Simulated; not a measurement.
# Si4Ru6La2, r2SCAN: a self-consistent calculation at fixed positions

Program: an electronic-structure code (development build), plane waves with its own PAW datasets. The cell is strained, with displaced atoms. It was generated, and needn't be a real material.

## Input

Lengths are in Å, energies in eV and positions fractional. Keys for the starting density, mixing and convergence are left out.

```yaml
crystal:
  lattice:
    - [2.889683, 4.858002, -0.021488]
    - [-2.864584, 4.843512, 0.051033]
    - [-0.09097, 0.021397, 7.036028]
  atoms:
    - { symbol: Si, position: [0.341156, 0.312084, 0.99475] }
    - { symbol: Si, position: [0.699224, 0.625475, 0.516638] }
    - { symbol: Si, position: [0.636836, 0.681403, 0.000592] }
    - { symbol: Si, position: [0.347633, 0.33084, 0.492211] }
    - { symbol: Ru, position: [0.485378, 0.500993, 0.262698] }
    - { symbol: Ru, position: [0.482916, 0.998013, 0.733543] }
    - { symbol: Ru, position: [0.008492, 0.451475, 0.242585] }
    - { symbol: Ru, position: [0.4867, 0.489385, 0.738836] }
    - { symbol: Ru, position: [0.479666, 0.02344, 0.243703] }
    - { symbol: Ru, position: [0.971431, 0.545988, 0.735445] }
    - { symbol: La, position: [0.005236, 0.963504, 0.00311] }
    - { symbol: La, position: [0.028762, 0.959302, 0.508986] }
kpoints:
  mp_grid: { grid: [4, 4, 3], shift: [0.5, 0.5, 0.0] }
magnetization:
  spin_polarized: false
scf:
  occupations: { method: cold, width: 0.1997 }
  lower_state_search: "off"
hamiltonian:
  pseudopotentials: { kind: paw }
  xc: r2scan
basis:
  ecutwfc: 500
```

## Result

- Free energy: -50436.0870 eV per cell, -4203.0073 eV per atom (its zero depends on the PAW datasets)
- Energy extrapolated to zero smearing: -50436.0906 eV per cell
- Valence electrons: 134
- k-points at the start of the run: 24
- Spin: not polarised

Electrons near each atom are the smooth valence density's integral over a sphere (radii in Å: Si 1.40, Ru 1.40, La 1.40). The spheres may overlap, only waves up to 11 Å⁻¹ are summed, and the values aren't ionic charges.

| Atom | Electrons |
|---|---|
| Si 1 | 4.12 |
| Si 2 | 4.49 |
| Si 3 | 3.87 |
| Si 4 | 4.48 |
| Ru 5 | 15.56 |
| Ru 6 | 15.53 |
| Ru 7 | 15.42 |
| Ru 8 | 15.62 |
| Ru 9 | 15.55 |
| Ru 10 | 15.63 |
| La 11 | 8.24 |
| La 12 | 8.29 |

Long-wave Fourier components of the smooth valence density, as its integral over the cell times exp(-iG·r), in electrons:

| h k l | d, Å | Re | Im |
|---|---|---|---|
| 0 0 1 | 7.034 | -3.74 | 0.51 |
| 1 0 0 | 4.960 | -17.2 | -5.22 |
| 0 1 0 | 4.937 | -16.2 | 0.29 |
| 1 1 0 | 4.851 | -16.2 | 1.73 |
| 1 0 -1 | 4.090 | 4.87 | 0.50 |
| 0 1 1 | 4.090 | -5.96 | -0.21 |
| 1 0 1 | 4.018 | -1.82 | 0.44 |
| 1 1 1 | 4.005 | -3.95 | 0.10 |
| 0 1 -1 | 3.994 | 10.7 | -0.55 |
| 1 1 -1 | 3.982 | 2.34 | 0.29 |
| 0 0 2 | 3.517 | -49.0 | -6.95 |
| 0 1 2 | 2.899 | 23.7 | 2.76 |
| 1 0 -2 | 2.895 | 23.5 | 2.56 |
| 1 -1 0 | 2.876 | -6.56 | -6.42 |

This state isn't known to be the ground state.
